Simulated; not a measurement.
# S2TlCo2, a composed functional: a self-consistent calculation at fixed positions

Program: an electronic-structure code (development build), plane waves with its own PAW datasets. The cell is strained, with displaced atoms. It was generated, and needn't be a real material.

## Input

Lengths are in Å, energies in eV and positions fractional. Keys for the starting density, mixing and convergence are left out.

```yaml
crystal:
  lattice:
    - [0.003106, 3.779467, -0.01267]
    - [3.754684, 0.003106, -0.010553]
    - [1.897169, 1.913226, -6.49332]
  atoms:
    - { symbol: S, position: [0.291771, 0.361017, 0.288928] }
    - { symbol: S, position: [0.729741, 0.587078, 0.708788] }
    - { symbol: Tl, position: [0.993909, 0.960275, 0.004447] }
    - { symbol: Co, position: [0.854222, 0.217742, 0.515472], spin: 3.0 }
    - { symbol: Co, position: [0.218407, 0.686983, 0.52102], spin: 3.0 }
kpoints:
  mp_grid: { grid: [5, 5, 3], shift: [0, 0, 0] }
magnetization:
  spin_polarized: true
scf:
  occupations: { method: fermi_dirac }
hamiltonian:
  pseudopotentials: { kind: paw }
  xc: { exchange: pbe, correlation: pbe, exx: { coeff: 0.148 } }
basis:
  ecutwfc: 420
```

## Result

- Free energy: -23498.7225 eV per cell, -4699.7445 eV per atom (its zero depends on the PAW datasets)
- Energy extrapolated to zero smearing: -23498.7086 eV per cell
- Valence electrons: 59
- k-points at the start of the run: 38
- Spin: collinear
- Total spin moment of the cell: about 3.6 μB

Electrons near each atom are the smooth valence density's integral over a sphere (radii in Å: S 1.32, Tl 1.40, Co 1.39). The spheres may overlap, only waves up to 11 Å⁻¹ are summed, and the values aren't ionic charges. The spin moments are the program's own, from other spheres that don't overlap.

| Atom | Electrons | Spin moment, μB |
|---|---|---|
| S 1 | 5.76 | 0.05 |
| S 2 | 5.88 | 0.05 |
| Tl 3 | 11.18 | 0.02 |
| Co 4 | 17.43 | 1.44 |
| Co 5 | 17.23 | 1.70 |

Long-wave Fourier components of the smooth valence density, as the integral over the cell of the density times exp(-iG·r), in electrons:

| h k l | d, Å | Re | Im |
|---|---|---|---|
| 0 0 1 | 6.481 | -22.8 | 3.26 |
| 1 0 1 | 3.635 | -8.30 | 4.15 |
| 1 0 0 | 3.622 | 18.0 | -2.18 |
| 0 1 1 | 3.612 | 7.16 | 1.74 |
| 0 1 0 | 3.601 | 0.29 | 0.33 |
| 0 0 2 | 3.241 | 27.6 | -6.42 |
| 1 0 2 | 2.854 | 18.1 | -4.46 |
| 0 1 2 | 2.842 | 9.43 | 1.96 |
| 1 0 -1 | 2.835 | 0.56 | 1.26 |
| 0 1 -1 | 2.826 | 12.6 | 3.55 |
| 1 1 1 | 2.666 | -10.7 | 2.84 |
| 1 -1 0 | 2.662 | -10.1 | 9.20 |
| 1 1 2 | 2.473 | 25.0 | -1.83 |
| 1 -1 1 | 2.463 | 23.7 | -14.4 |

This state isn't known to be the ground state. A hybrid can settle in a wrong state on a partly filled d or f shell, so these values are doubtful.
